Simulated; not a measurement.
# HfO3V, BLYP: a self-consistent calculation at fixed positions

Program: an electronic-structure code (development build), plane waves with its own PAW datasets. The cell is a known structure type with other elements put in, at an estimated volume. It was generated, and needn't be a real material.

## Input

Lengths are in Å, energies in eV and positions fractional. Keys for the starting density, mixing and convergence are left out.

```yaml
crystal:
  lattice:
    - [3.708691, 0.0, 0.0]
    - [0.0, 3.708691, 0.0]
    - [0.0, 0.0, 3.708691]
  atoms:
    - { symbol: Hf, position: [0.0, 0.0, 0.0] }
    - { symbol: O, position: [0.5, 0.5, 0.0] }
    - { symbol: O, position: [0.0, 0.5, 0.5] }
    - { symbol: O, position: [0.5, 0.0, 0.5] }
    - { symbol: V, position: [0.5, 0.5, 0.5] }
kpoints:
  mp_grid: { grid: [5, 5, 5], shift: [0.0, 0.0, 0.0] }
magnetization:
  spin_polarized: false
scf:
  occupations: { method: fermi_dirac, width: 0.0459 }
  lower_state_search: "off"
hamiltonian:
  pseudopotentials: { kind: paw }
  xc: blyp
basis:
  ecutwfc: 420
```

## Result

- Free energy: -20374.1283 eV per cell, -4074.8257 eV per atom (its zero depends on the PAW datasets)
- Energy extrapolated to zero smearing: -20374.1155 eV per cell
- Valence electrons: 57
- k-points at the start of the run: 10
- Spin: not polarised

Electrons near each atom are the smooth valence density's integral over a sphere (radii in Å: Hf 1.40, O 0.95, V 1.40). The spheres may overlap, only waves up to 11 Å⁻¹ are summed, and the values aren't ionic charges.

| Atom | Electrons |
|---|---|
| Hf 1 | 23.67 |
| O 2 | 5.82 |
| O 3 | 5.82 |
| O 4 | 5.82 |
| V 5 | 14.49 |

Long-wave Fourier components of the smooth valence density, as its integral over the cell times exp(-iG·r), in electrons:

| h k l | d, Å | Re | Im |
|---|---|---|---|
| 0 0 1 | 3.709 | 4.99 | 0.00 |
| 0 1 0 | 3.709 | 4.99 | 0.00 |
| 1 0 0 | 3.709 | 4.99 | 0.00 |
| 0 1 1 | 2.622 | 19.2 | 0.00 |
| 0 1 -1 | 2.622 | 19.2 | 0.00 |
| 1 0 1 | 2.622 | 19.2 | 0.00 |
| 1 0 -1 | 2.622 | 19.2 | 0.00 |
| 1 1 0 | 2.622 | 19.2 | 0.00 |
| 1 -1 0 | 2.622 | 19.2 | 0.00 |
| 1 1 1 | 2.141 | 16.9 | 0.00 |
| 1 1 -1 | 2.141 | 16.9 | 0.00 |
| 1 -1 1 | 2.141 | 16.9 | 0.00 |
| 1 -1 -1 | 2.141 | 16.9 | 0.00 |
| 0 0 2 | 1.854 | 24.5 | 0.00 |

This state isn't known to be the ground state.
